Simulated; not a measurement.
# HgLu, PBE: a self-consistent calculation at fixed positions

Program: an electronic-structure code (development build), plane waves with its own PAW datasets. The cell is strained, with displaced atoms. It was generated, and needn't be a real material.

## Input

Lengths are in Å, energies in eV and positions fractional. Keys for the starting density, mixing and convergence are left out.

```yaml
crystal:
  lattice:
    - [3.487428, -0.020085, -0.004753]
    - [-0.020085, 3.450858, -0.022316]
    - [-0.004753, -0.022316, 3.494904]
  atoms:
    - { symbol: Hg, position: [0.988188, 0.02705, 0.004889] }
    - { symbol: Lu, position: [0.560604, 0.624691, 0.490979] }
kpoints:
  mp_grid: { grid: [5, 5, 5], shift: [0.0, 0.5, 0.0] }
magnetization:
  spin_polarized: false
scf:
  occupations: { method: fermi_dirac, width: 0.0234 }
  lower_state_search: "off"
hamiltonian:
  pseudopotentials: { kind: paw }
  xc: pbe
basis:
  ecutwfc: 420
```

## Result

- Free energy: -28546.0109 eV per cell, -14273.0055 eV per atom (its zero depends on the PAW datasets)
- Energy extrapolated to zero smearing: -28546.0086 eV per cell
- Valence electrons: 45
- k-points at the start of the run: 63
- Spin: not polarised

Electrons near each atom are the smooth valence density's integral over a sphere (radii in Å: Hg 1.40, Lu 1.40). The spheres may overlap, only waves up to 11 Å⁻¹ are summed, and the values aren't ionic charges.

| Atom | Electrons |
|---|---|
| Hg 1 | 18.91 |
| Lu 2 | 23.05 |

Long-wave Fourier components of the smooth valence density, as its integral over the cell times exp(-iG·r), in electrons:

| h k l | d, Å | Re | Im |
|---|---|---|---|
| 0 0 1 | 3.495 | -4.59 | -1.49 |
| 1 0 0 | 3.487 | -3.31 | 7.99 |
| 0 1 0 | 3.450 | 0.60 | 10.8 |
| 1 0 -1 | 2.472 | 23.9 | -5.31 |
| 0 1 -1 | 2.471 | 20.2 | -12.6 |
| 1 -1 0 | 2.467 | 23.8 | 8.37 |
| 1 0 1 | 2.465 | 24.5 | -4.34 |
| 0 1 1 | 2.440 | 21.1 | -11.9 |
| 1 1 0 | 2.439 | 16.0 | -14.6 |
| 1 -1 1 | 2.022 | -3.82 | -4.01 |
| 1 1 -1 | 2.010 | 3.33 | 11.4 |
| 1 -1 -1 | 2.009 | -4.50 | -2.21 |
| 1 1 1 | 1.990 | 1.90 | 10.3 |
| 0 0 2 | 1.747 | 16.7 | 0.84 |

This state isn't known to be the ground state.
